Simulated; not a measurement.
# Sm3Pt3Mg3, PBE: a self-consistent calculation at fixed positions

Program: an electronic-structure code (development build), plane waves with its own PAW datasets. The cell is strained, with displaced atoms. It was generated, and needn't be a real material.

## Input

Lengths are in Å, energies in eV and positions fractional. Keys for the starting density, mixing and convergence are left out.

```yaml
crystal:
  lattice:
    - [3.754991, 6.577734, -0.030296]
    - [-3.820579, 6.615601, -0.069731]
    - [0.021724, -0.031813, 4.183207]
  atoms:
    - { symbol: Sm, position: [0.437109, 0.569143, 0.001682] }
    - { symbol: Sm, position: [0.579996, 0.980129, 0.997417] }
    - { symbol: Sm, position: [0.994839, 0.414382, 0.989513] }
    - { symbol: Pt, position: [0.007455, 0.978475, 0.02261] }
    - { symbol: Mg, position: [0.763142, 0.235612, 0.48508] }
    - { symbol: Mg, position: [0.227303, 0.004165, 0.523026] }
    - { symbol: Mg, position: [0.989878, 0.784681, 0.521622] }
    - { symbol: Pt, position: [0.322169, 0.345598, 0.446259] }
    - { symbol: Pt, position: [0.644335, 0.671071, 0.506804] }
kpoints:
  mp_grid: { grid: [3, 3, 4], shift: [0.0, 0.5, 0.0] }
magnetization:
  spin_polarized: false
scf:
  occupations: { method: fermi_dirac }
  lower_state_search: "off"
hamiltonian:
  pseudopotentials: { kind: paw }
  xc: pbe
basis:
  ecutwfc: 420
```

## Result

- Free energy: -68068.1074 eV per cell, -7563.1230 eV per atom (its zero depends on the PAW datasets)
- Energy extrapolated to zero smearing: -68066.8718 eV per cell
- Valence electrons: 132
- k-points at the start of the run: 19
- Spin: not polarised

Electrons near each atom are the smooth valence density's integral over a sphere (radii in Å: Sm 1.40, Pt 1.40, Mg 1.40). The spheres may overlap, only waves up to 11 Å⁻¹ are summed, and the values aren't ionic charges.

| Atom | Electrons |
|---|---|
| Sm 1 | 13.71 |
| Sm 2 | 13.68 |
| Sm 3 | 13.66 |
| Pt 4 | 17.02 |
| Mg 5 | 9.03 |
| Mg 6 | 9.05 |
| Mg 7 | 9.10 |
| Pt 8 | 16.91 |
| Pt 9 | 16.98 |

Long-wave Fourier components of the smooth valence density, as its integral over the cell times exp(-iG·r), in electrons:

| h k l | d, Å | Re | Im |
|---|---|---|---|
| 0 1 0 | 6.597 | 0.48 | 3.12 |
| 1 1 0 | 6.596 | 2.66 | -2.20 |
| 1 0 0 | 6.541 | -0.72 | -0.17 |
| 0 0 1 | 4.183 | -3.64 | -3.69 |
| 1 2 0 | 3.819 | 18.2 | 7.10 |
| 1 -1 0 | 3.788 | 23.8 | 6.89 |
| 2 1 0 | 3.787 | 20.6 | 0.53 |
| 0 1 -1 | 3.559 | 12.3 | -0.14 |
| 1 1 -1 | 3.557 | 1.19 | 1.35 |
| 1 0 1 | 3.526 | 5.29 | 2.35 |
| 1 0 -1 | 3.522 | 10.6 | -0.55 |
| 1 1 1 | 3.508 | 10.4 | -0.99 |
| 0 1 1 | 3.506 | 2.24 | 2.42 |
| 0 2 0 | 3.299 | 13.8 | 9.17 |

This state isn't known to be the ground state.
